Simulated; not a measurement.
# HgNa4P2, PBE: a self-consistent calculation at fixed positions

Program: an electronic-structure code (development build), plane waves with its own PAW datasets. The cell is a crystal's, with a point defect. It was generated, and needn't be a real material.

## Input

Lengths are in Å, energies in eV and positions fractional. Keys for the starting density, mixing and convergence are left out.

```yaml
crystal:
  lattice:
    - [5.149451, -0.00762, 0.001733]
    - [-2.581324, 4.447361, 0.02916]
    - [0.007334, -2.90364, 8.66195]
  atoms:
    - { symbol: Hg, position: [0.203165, 0.41746, 0.629567] }
    - { symbol: Na, position: [0.792734, 0.611979, 0.38263] }
    - { symbol: Na, position: [0.960136, 0.983208, 0.967526] }
    - { symbol: P, position: [0.102358, 0.191507, 0.268516] }
    - { symbol: P, position: [0.862244, 0.809781, 0.728088] }
    - { symbol: Na, position: [0.408637, 0.813496, 0.210123] }
    - { symbol: Na, position: [0.585508, 0.176927, 0.783517] }
kpoints:
  mp_grid: { grid: [4, 4, 2], shift: [0.0, 0.5, 0.0] }
magnetization:
  spin_polarized: false
scf:
  occupations: { method: fermi_dirac, width: 0.0229 }
  lower_state_search: "off"
hamiltonian:
  pseudopotentials: { kind: paw }
  xc: pbe
basis:
  ecutwfc: 420
```

## Result

- Free energy: -21269.9966 eV per cell, -3038.5709 eV per atom (its zero depends on the PAW datasets)
- Energy extrapolated to zero smearing: -21269.9942 eV per cell
- Valence electrons: 66
- k-points at the start of the run: 16
- Spin: not polarised

Electrons near each atom are the smooth valence density's integral over a sphere (radii in Å: Hg 1.40, Na 1.40, P 1.39). The spheres may overlap, only waves up to 11 Å⁻¹ are summed, and the values aren't ionic charges.

| Atom | Electrons |
|---|---|
| Hg 1 | 18.42 |
| Na 2 | 8.23 |
| Na 3 | 8.74 |
| P 4 | 4.21 |
| P 5 | 4.34 |
| Na 6 | 8.25 |
| Na 7 | 8.25 |

Long-wave Fourier components of the smooth valence density, as its integral over the cell times exp(-iG·r), in electrons:

| h k l | d, Å | Re | Im |
|---|---|---|---|
| 0 0 1 | 8.681 | -8.21 | 9.61 |
| 1 -1 0 | 4.402 | 7.58 | 10.6 |
| 1 0 0 | 4.391 | 5.96 | -5.68 |
| 0 1 -1 | 4.370 | 6.11 | 6.94 |
| 0 0 2 | 4.341 | -13.2 | -5.93 |
| 0 1 0 | 4.223 | -3.28 | -1.87 |
| 1 -1 1 | 4.212 | -6.11 | -2.13 |
| 1 0 -1 | 4.201 | -4.27 | 3.61 |
| 1 -1 -1 | 3.691 | 4.15 | -5.54 |
| 1 0 1 | 3.686 | 2.72 | 8.46 |
| 0 1 -2 | 3.647 | 4.67 | -8.14 |
| 0 1 1 | 3.403 | 35.9 | -0.98 |
| 1 -1 2 | 3.378 | 34.9 | 1.94 |
| 1 0 -2 | 3.371 | 36.4 | 1.76 |

This state isn't known to be the ground state.
